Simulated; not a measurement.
# Ge4Ca2Be4, PBE: a self-consistent calculation at fixed positions

Program: an electronic-structure code (development build), plane waves with its own PAW datasets. The cell matches entry 7222659 of the Crystallography Open Database, at 0.977 times its volume per atom.

## Input

Lengths are in Å, energies in eV and positions fractional. Keys for the starting density, mixing and convergence are left out.

```yaml
crystal:
  lattice:
    - [3.988634, 0.0, 0.0]
    - [0.0, 3.988634, 0.0]
    - [0.0, 0.0, 9.842598]
  atoms:
    - { symbol: Ge, position: [0.25, 0.25, 0.368] }
    - { symbol: Ge, position: [0.75, 0.75, 0.632] }
    - { symbol: Ca, position: [0.25, 0.25, 0.749] }
    - { symbol: Ca, position: [0.75, 0.75, 0.251] }
    - { symbol: Be, position: [0.25, 0.25, 0.108] }
    - { symbol: Be, position: [0.75, 0.75, 0.892] }
    - { symbol: Ge, position: [0.75, 0.25, 0.0] }
    - { symbol: Ge, position: [0.25, 0.75, 0.0] }
    - { symbol: Be, position: [0.75, 0.25, 0.5] }
    - { symbol: Be, position: [0.25, 0.75, 0.5] }
kpoints:
  mp_grid: { grid: [5, 5, 2], shift: [0.5, 0.5, 0.0] }
magnetization:
  spin_polarized: false
scf:
  occupations: { method: fermi_dirac }
  lower_state_search: "off"
hamiltonian:
  pseudopotentials: { kind: paw }
  xc: pbe
basis:
  ecutwfc: 420
```

## Result

- Free energy: -21186.6925 eV per cell, -2118.6692 eV per atom (its zero depends on the PAW datasets)
- Energy extrapolated to zero smearing: -21186.6607 eV per cell
- Valence electrons: 84
- k-points at the start of the run: 12
- Spin: not polarised

Electrons near each atom are the smooth valence density's integral over a sphere (radii in Å: Ge 1.40, Ca 1.40, Be 1.31). The spheres may overlap, only waves up to 11 Å⁻¹ are summed, and the values aren't ionic charges.

| Atom | Electrons |
|---|---|
| Ge 1 | 13.11 |
| Ge 2 | 13.11 |
| Ca 3 | 8.53 |
| Ca 4 | 8.53 |
| Be 5 | 2.20 |
| Be 6 | 2.20 |
| Ge 7 | 13.24 |
| Ge 8 | 13.24 |
| Be 9 | 1.88 |
| Be 10 | 1.88 |

Long-wave Fourier components of the smooth valence density, as its integral over the cell times exp(-iG·r), in electrons:

| h k l | d, Å | Re | Im |
|---|---|---|---|
| 0 0 1 | 9.843 | 7.79 | 0.00 |
| 0 0 2 | 4.921 | 9.43 | 0.00 |
| 0 1 1 | 3.697 | -4.04 | 0.00 |
| 0 1 -1 | 3.697 | 4.04 | 0.00 |
| 1 0 1 | 3.697 | -4.04 | 0.00 |
| 1 0 -1 | 3.697 | 4.04 | 0.00 |
| 0 0 3 | 3.281 | 34.7 | 0.00 |
| 0 1 2 | 3.099 | 18.3 | 0.00 |
| 0 1 -2 | 3.099 | -18.3 | 0.00 |
| 1 0 2 | 3.099 | 18.3 | 0.00 |
| 1 0 -2 | 3.099 | -18.3 | 0.00 |
| 1 1 0 | 2.820 | -10.5 | 0.00 |
| 1 -1 0 | 2.820 | 10.5 | 0.00 |
| 1 1 1 | 2.711 | 29.1 | 0.00 |

This state isn't known to be the ground state.
